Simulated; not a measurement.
# NS2Cl6In, r2SCAN: a self-consistent calculation at fixed positions

Program: an electronic-structure code (development build), plane waves with its own PAW datasets. The cell is a known structure type with other elements put in, at an estimated volume, with no exact symmetry. It was generated, and needn't be a real material.

## Input

Lengths are in Å, energies in eV and positions fractional. Keys for the starting density, mixing and convergence are left out.

```yaml
crystal:
  lattice:
    - [0.03102962, -0.02177181, 7.02671459]
    - [4.62046688, -3.95987578, 3.54604476]
    - [4.60071743, 3.97302655, -3.50523266]
  atoms:
    - { symbol: "N", position: [0.009748, 0.503173, 0.512993] }
    - { symbol: S, position: [0.191992, 0.30339, 0.683869] }
    - { symbol: S, position: [0.810566, 0.667687, 0.292436] }
    - { symbol: Cl, position: [0.284782, 0.715747, 0.302507] }
    - { symbol: Cl, position: [0.743765, 0.284605, 0.708835] }
    - { symbol: In, position: [0.995712, 0.001143, 0.988471] }
    - { symbol: Cl, position: [0.216008, 0.173824, 0.160697] }
    - { symbol: Cl, position: [0.237084, 0.815244, 0.824097] }
    - { symbol: Cl, position: [0.753705, 0.187492, 0.177824] }
    - { symbol: Cl, position: [0.769779, 0.811714, 0.838229] }
kpoints:
  mp_grid: { grid: [4, 3, 3], shift: [0.0, 0.0, 0.0] }
magnetization:
  spin_polarized: false
scf:
  occupations: { method: gaussian, width: 0.0829 }
  lower_state_search: "off"
hamiltonian:
  pseudopotentials: { kind: paw }
  xc: r2scan
basis:
  ecutwfc: 500
```

## Result

- Free energy: -14310.3465 eV per cell, -1431.0346 eV per atom (its zero depends on the PAW datasets)
- Energy extrapolated to zero smearing: -14310.3154 eV per cell
- Valence electrons: 72
- k-points at the start of the run: 19
- Spin: not polarised

Electrons near each atom are the smooth valence density's integral over a sphere (radii in Å: N 1.02, S 1.32, Cl 1.28, In 1.40). The spheres may overlap, only waves up to 11 Å⁻¹ are summed, and the values aren't ionic charges.

| Atom | Electrons |
|---|---|
| N 1 | 5.37 |
| S 2 | 5.86 |
| S 3 | 5.63 |
| Cl 4 | 6.13 |
| Cl 5 | 6.22 |
| In 6 | 12.06 |
| Cl 7 | 6.25 |
| Cl 8 | 6.24 |
| Cl 9 | 6.15 |
| Cl 10 | 6.20 |

Long-wave Fourier components of the smooth valence density, as its integral over the cell times exp(-iG·r), in electrons:

| h k l | d, Å | Re | Im |
|---|---|---|---|
| 0 0 1 | 6.013 | 11.4 | 1.00 |
| 0 1 0 | 5.995 | 9.66 | -0.12 |
| 1 1 0 | 5.613 | 10.2 | -1.83 |
| 1 0 -1 | 5.565 | 9.27 | -0.37 |
| 1 1 -1 | 5.270 | 15.6 | -0.23 |
| 1 0 0 | 5.237 | 18.9 | 0.25 |
| 0 1 1 | 4.610 | 19.4 | 0.95 |
| 0 1 -1 | 3.955 | 18.4 | -0.51 |
| 2 1 -1 | 3.513 | 9.48 | -3.17 |
| 1 2 0 | 3.478 | 10.8 | -0.46 |
| 1 1 1 | 3.475 | 10.3 | 0.10 |
| 1 0 -2 | 3.462 | 9.92 | -0.93 |
| 1 -1 -1 | 3.446 | 13.6 | -0.94 |
| 1 2 -1 | 3.238 | 2.38 | -0.49 |

This state isn't known to be the ground state.
